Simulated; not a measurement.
# Lu2Si2Al, a composed functional: a self-consistent calculation at fixed positions

Program: an electronic-structure code (development build), plane waves with its own PAW datasets. The cell is a known structure type with other elements put in, at an estimated volume, with no exact symmetry. It was generated, and needn't be a real material.

## Input

Lengths are in Å, energies in eV and positions fractional. Keys for the starting density, mixing and convergence are left out.

```yaml
crystal:
  lattice:
    - [-0.02097933, -0.0015891, 3.97960217]
    - [4.12319954, -2.82928394, 1.96886113]
    - [4.14265557, 2.82701892, -2.01299011]
  atoms:
    - { symbol: Lu, position: [0.514804, 0.703365, 0.718888] }
    - { symbol: Lu, position: [0.497708, 0.291677, 0.291814] }
    - { symbol: Si, position: [0.815394, 0.710178, 0.313198] }
    - { symbol: Si, position: [0.226023, 0.284842, 0.705805] }
    - { symbol: Al, position: [0.997412, 0.00532, 0.004419] }
kpoints:
  mp_grid: { grid: [6, 4, 4], shift: [0.0, 0.5, 0.5] }
magnetization:
  spin_polarized: false
scf:
  occupations: { method: gaussian, width: 0.0872 }
  lower_state_search: "off"
hamiltonian:
  pseudopotentials: { kind: paw }
  xc: { exchange: { pbe: 0.41, rpbe: 0.59 }, correlation: lyp }
basis:
  ecutwfc: 420
```

## Result

- Free energy: -31276.0889 eV per cell, -6255.2178 eV per atom (its zero depends on the PAW datasets)
- Energy extrapolated to zero smearing: -31276.0852 eV per cell
- Valence electrons: 61
- k-points at the start of the run: 48
- Spin: not polarised

Electrons near each atom are the smooth valence density's integral over a sphere (radii in Å: Lu 1.40, Si 1.40, Al 1.40). The spheres may overlap, only waves up to 11 Å⁻¹ are summed, and the values aren't ionic charges.

| Atom | Electrons |
|---|---|
| Lu 1 | 23.01 |
| Lu 2 | 23.01 |
| Si 3 | 3.66 |
| Si 4 | 3.68 |
| Al 5 | 2.24 |

Long-wave Fourier components of the smooth valence density, as its integral over the cell times exp(-iG·r), in electrons:

| h k l | d, Å | Re | Im |
|---|---|---|---|
| 0 1 0 | 4.668 | -11.0 | -0.25 |
| 0 0 1 | 4.666 | -9.57 | 0.37 |
| 0 1 1 | 4.133 | -29.6 | 0.36 |
| 1 0 -1 | 3.600 | 8.10 | 0.24 |
| 1 1 0 | 3.571 | 5.95 | 0.19 |
| 1 1 -1 | 3.256 | -34.4 | -0.39 |
| 1 0 0 | 3.253 | -34.4 | 1.32 |
| 0 1 -1 | 2.827 | 31.8 | 1.49 |
| 1 0 -2 | 2.568 | 27.7 | 0.76 |
| 1 -1 -1 | 2.567 | 26.7 | -0.57 |
| 1 2 0 | 2.547 | 27.5 | -0.25 |
| 1 1 1 | 2.545 | 28.3 | -1.68 |
| 0 2 1 | 2.477 | 21.3 | -0.06 |
| 0 1 2 | 2.476 | 19.9 | -1.00 |

This state isn't known to be the ground state.
